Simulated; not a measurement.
# Ga2Ca2N2, PBE with spin-orbit coupling: a self-consistent calculation at fixed positions

Program: an electronic-structure code (development build), plane waves with its own PAW datasets. The cell is strained, with displaced atoms. It was generated, and needn't be a real material.

## Input

Lengths are in Å, energies in eV and positions fractional. Keys for the starting density, mixing and convergence are left out.

```yaml
crystal:
  lattice:
    - [3.510526, -0.03789, -0.00308]
    - [-0.03789, 3.446377, -0.034359]
    - [-0.00652, -0.072742, 7.135063]
  atoms:
    - { symbol: Ga, position: [0.998078, 0.508746, 0.084601] }
    - { symbol: Ga, position: [0.501944, 0.995175, 0.911107] }
    - { symbol: Ca, position: [0.003096, 0.503479, 0.643579] }
    - { symbol: Ca, position: [0.489349, 0.013247, 0.347952] }
    - { symbol: "N", position: [0.994091, 0.49816, 0.326459] }
    - { symbol: "N", position: [0.485127, 0.997358, 0.672372] }
kpoints:
  mp_grid: { grid: [5, 5, 3], shift: [0.0, 0.5, 0.0] }
magnetization:
  noncollinear: true
  spin_orbit: true
scf:
  occupations: { method: methfessel_paxton, width: 0.0689 }
hamiltonian:
  pseudopotentials: { kind: paw_fr }
  xc: pbe
basis:
  ecutwfc: 420
```

## Result

- Free energy: -11971.4261 eV per cell, -1995.2377 eV per atom (its zero depends on the PAW datasets)
- Energy extrapolated to zero smearing: -11971.4259 eV per cell
- Valence electrons: 56
- k-points at the start of the run: 38
- Spin: spinor wavefunctions, with every site's spin moment under 0.01 μB

Electrons near each atom are the smooth valence density's integral over a sphere (radii in Å: Ga 1.40, Ca 1.40, N 1.02). The spheres may overlap, only waves up to 11 Å⁻¹ are summed, and the values aren't ionic charges.

| Atom | Electrons |
|---|---|
| Ga 1 | 12.71 |
| Ga 2 | 12.77 |
| Ca 3 | 8.78 |
| Ca 4 | 8.77 |
| N 5 | 5.01 |
| N 6 | 5.02 |

Long-wave Fourier components of the smooth valence density, as its integral over the cell times exp(-iG·r), in electrons:

| h k l | d, Å | Re | Im |
|---|---|---|---|
| 0 0 1 | 7.134 | 5.56 | -0.02 |
| 0 0 2 | 3.567 | 1.09 | 0.02 |
| 1 0 0 | 3.510 | 0.03 | -0.54 |
| 0 1 0 | 3.445 | -0.02 | 0.47 |
| 1 0 -1 | 3.152 | -0.31 | 7.21 |
| 1 0 1 | 3.147 | 0.08 | -6.03 |
| 0 1 -1 | 3.127 | 0.60 | -5.73 |
| 0 1 1 | 3.078 | -0.36 | 7.42 |
| 1 0 -2 | 2.505 | 0.94 | 18.9 |
| 0 1 -2 | 2.503 | -1.54 | -18.2 |
| 1 0 2 | 2.499 | 0.72 | -18.3 |
| 1 -1 0 | 2.486 | -31.5 | -1.22 |
| 0 1 2 | 2.453 | -0.12 | 18.8 |
| 1 1 0 | 2.432 | -30.9 | 0.01 |

This state isn't known to be the ground state.
